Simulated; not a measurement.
# La4Te4Cu4Se4, r2SCAN: a self-consistent calculation at fixed positions

Program: an electronic-structure code (development build), plane waves with its own PAW datasets. The cell is a known structure type with other elements put in, then strained and with its atoms displaced. It was generated, and needn't be a real material.

## Input

Lengths are in Å, energies in eV and positions fractional. Keys for the starting density, mixing and convergence are left out.

```yaml
crystal:
  lattice:
    - [6.58871, 0.143388, 0.258689]
    - [0.171505, 7.864118, 0.055487]
    - [-0.369804, 0.038625, 7.771061]
  atoms:
    - { symbol: La, position: [0.341227, 0.037167, 0.223425] }
    - { symbol: La, position: [0.643392, 0.527199, 0.285378] }
    - { symbol: La, position: [0.646037, 0.963495, 0.767844] }
    - { symbol: La, position: [0.357118, 0.463015, 0.725928] }
    - { symbol: Te, position: [0.132044, 0.387046, 0.27957] }
    - { symbol: Te, position: [0.868125, 0.895326, 0.215774] }
    - { symbol: Te, position: [0.879437, 0.609091, 0.725276] }
    - { symbol: Te, position: [0.123495, 0.113659, 0.786843] }
    - { symbol: Cu, position: [0.044946, 0.670181, 0.040789] }
    - { symbol: Cu, position: [0.944008, 0.167445, 0.461121] }
    - { symbol: Cu, position: [0.921467, 0.345664, 0.949968] }
    - { symbol: Cu, position: [0.073829, 0.835328, 0.531115] }
    - { symbol: Se, position: [0.595356, 0.273503, 0.004734] }
    - { symbol: Se, position: [0.41996, 0.769049, 0.501511] }
    - { symbol: Se, position: [0.417609, 0.720846, 0.003343] }
    - { symbol: Se, position: [0.586282, 0.230061, 0.479332] }
kpoints:
  mp_grid: { grid: [3, 3, 3], shift: [0.5, 0.5, 0.5] }
magnetization:
  spin_polarized: false
scf:
  occupations: { method: fermi_dirac }
  lower_state_search: "off"
hamiltonian:
  pseudopotentials: { kind: paw }
  xc: r2scan
basis:
  ecutwfc: 500
```

## Result

- Free energy: -101497.0769 eV per cell, -6343.5673 eV per atom (its zero depends on the PAW datasets)
- Energy extrapolated to zero smearing: -101497.0747 eV per cell
- Valence electrons: 248
- k-points at the start of the run: 14
- Spin: not polarised

Electrons near each atom are the smooth valence density's integral over a sphere (radii in Å: La 1.40, Te 1.40, Cu 1.40, Se 1.40). The spheres may overlap, only waves up to 11 Å⁻¹ are summed, and the values aren't ionic charges.

| Atom | Electrons |
|---|---|
| La 1 | 8.16 |
| La 2 | 8.16 |
| La 3 | 8.13 |
| La 4 | 8.15 |
| Te 5 | 14.22 |
| Te 6 | 14.21 |
| Te 7 | 14.24 |
| Te 8 | 14.20 |
| Cu 9 | 18.46 |
| Cu 10 | 18.49 |
| Cu 11 | 18.58 |
| Cu 12 | 18.45 |
| Se 13 | 15.26 |
| Se 14 | 15.28 |
| Se 15 | 15.19 |
| Se 16 | 15.28 |

Long-wave Fourier components of the smooth valence density, as its integral over the cell times exp(-iG·r), in electrons:

| h k l | d, Å | Re | Im |
|---|---|---|---|
| 0 1 0 | 7.858 | -1.91 | -0.79 |
| 0 0 1 | 7.779 | 0.22 | -2.25 |
| 1 0 0 | 6.589 | 34.3 | 2.56 |
| 0 1 1 | 5.560 | -30.9 | -1.26 |
| 0 1 -1 | 5.497 | -28.4 | 2.91 |
| 1 1 0 | 5.162 | 23.1 | -2.34 |
| 1 0 -1 | 5.049 | 1.79 | 2.84 |
| 1 0 1 | 5.006 | 1.18 | 7.18 |
| 1 -1 0 | 4.943 | -21.0 | -2.56 |
| 1 1 1 | 4.302 | -8.55 | -0.70 |
| 1 1 -1 | 4.300 | -34.7 | 3.06 |
| 1 -1 -1 | 4.198 | -27.4 | -1.71 |
| 1 -1 1 | 4.147 | -12.5 | -5.69 |
| 0 2 0 | 3.929 | -49.7 | 1.19 |

This state isn't known to be the ground state.
